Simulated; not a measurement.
# Sr2Mo2O8, r2SCAN +U: a self-consistent calculation at fixed positions

Program: an electronic-structure code (development build), plane waves with its own PAW datasets. The cell is strained, with displaced atoms. It was generated, and needn't be a real material.

## Input

Lengths are in Å, energies in eV and positions fractional. Keys for the starting density, mixing and convergence are left out.

```yaml
crystal:
  lattice:
    - [0.020255, 5.503726, 0.025667]
    - [5.47785, 0.020255, 0.0171]
    - [2.730004, 2.733399, -6.087111]
  atoms:
    - { symbol: Sr, position: [0.88166, 0.614537, 0.711729] }
    - { symbol: Sr, position: [0.133647, 0.349253, 0.241949] }
    - { symbol: Mo, position: [0.34416, 0.129476, 0.748445] }
    - { symbol: Mo, position: [0.599968, 0.834017, 0.265174] }
    - { symbol: O, position: [0.163529, 0.271412, 0.926283] }
    - { symbol: O, position: [0.808675, 0.952102, 0.406357] }
    - { symbol: O, position: [0.451132, 0.798203, 0.926964] }
    - { symbol: O, position: [0.271647, 0.640356, 0.398958] }
    - { symbol: O, position: [0.861311, 0.718472, 0.096313] }
    - { symbol: O, position: [0.219547, 0.048229, 0.593494] }
    - { symbol: O, position: [0.567633, 0.203266, 0.086744] }
    - { symbol: O, position: [0.653893, 0.343625, 0.622436] }
kpoints:
  mp_grid: { grid: [4, 4, 3], shift: [0.5, 0.5, 0.0] }
magnetization:
  spin_polarized: false
scf:
  occupations: { method: fermi_dirac }
  lower_state_search: "off"
hamiltonian:
  pseudopotentials: { kind: paw }
  xc: r2scan
  hubbard:
    projectors: all-electron-ortho-atomic
    sites: [{ species: Mo, l: d, u_eff: 1.33 }]
basis:
  ecutwfc: 500
```

## Result

- Free energy: -21599.6672 eV per cell, -1799.9723 eV per atom (its zero depends on the PAW datasets)
- Energy extrapolated to zero smearing: -21599.6672 eV per cell
- Valence electrons: 96
- k-points at the start of the run: 24
- Spin: not polarised

Electrons near each atom are the smooth valence density's integral over a sphere (radii in Å: Sr 1.40, Mo 1.40, O 0.95). The spheres may overlap, only waves up to 11 Å⁻¹ are summed, and the values aren't ionic charges.

| Atom | Electrons |
|---|---|
| Sr 1 | 8.06 |
| Sr 2 | 8.06 |
| Mo 3 | 14.19 |
| Mo 4 | 13.22 |
| O 5 | 5.80 |
| O 6 | 5.62 |
| O 7 | 5.58 |
| O 8 | 5.76 |
| O 9 | 5.69 |
| O 10 | 5.85 |
| O 11 | 5.58 |
| O 12 | 5.77 |

Eigenvalues of the Hubbard occupation matrices (for one spin):

- Mo 3 4d: 0.38 0.39 0.40 0.41 0.41
- Mo 4 4d: 0.38 0.39 0.40 0.41 0.41

Long-wave Fourier components of the smooth valence density, as its integral over the cell times exp(-iG·r), in electrons:

| h k l | d, Å | Re | Im |
|---|---|---|---|
| 0 0 1 | 6.108 | -0.98 | -0.74 |
| 1 0 0 | 5.035 | -9.36 | -4.07 |
| 0 1 0 | 5.010 | 8.63 | -0.07 |
| 1 0 1 | 5.000 | 7.46 | -0.81 |
| 0 1 1 | 4.987 | 12.4 | -1.56 |
| 1 1 1 | 3.897 | -0.47 | -2.06 |
| 1 -1 0 | 3.868 | 4.63 | -1.81 |
| 1 1 0 | 3.302 | -25.0 | -2.24 |
| 1 0 -1 | 3.288 | -12.2 | -0.36 |
| 0 1 -1 | 3.278 | -14.0 | -2.78 |
| 1 -1 -1 | 3.271 | -28.1 | 1.59 |
| 1 1 2 | 3.269 | 23.2 | 6.22 |
| 1 -1 1 | 3.265 | 28.4 | 1.65 |
| 1 0 2 | 3.259 | 12.4 | -0.77 |

This state isn't known to be the ground state.
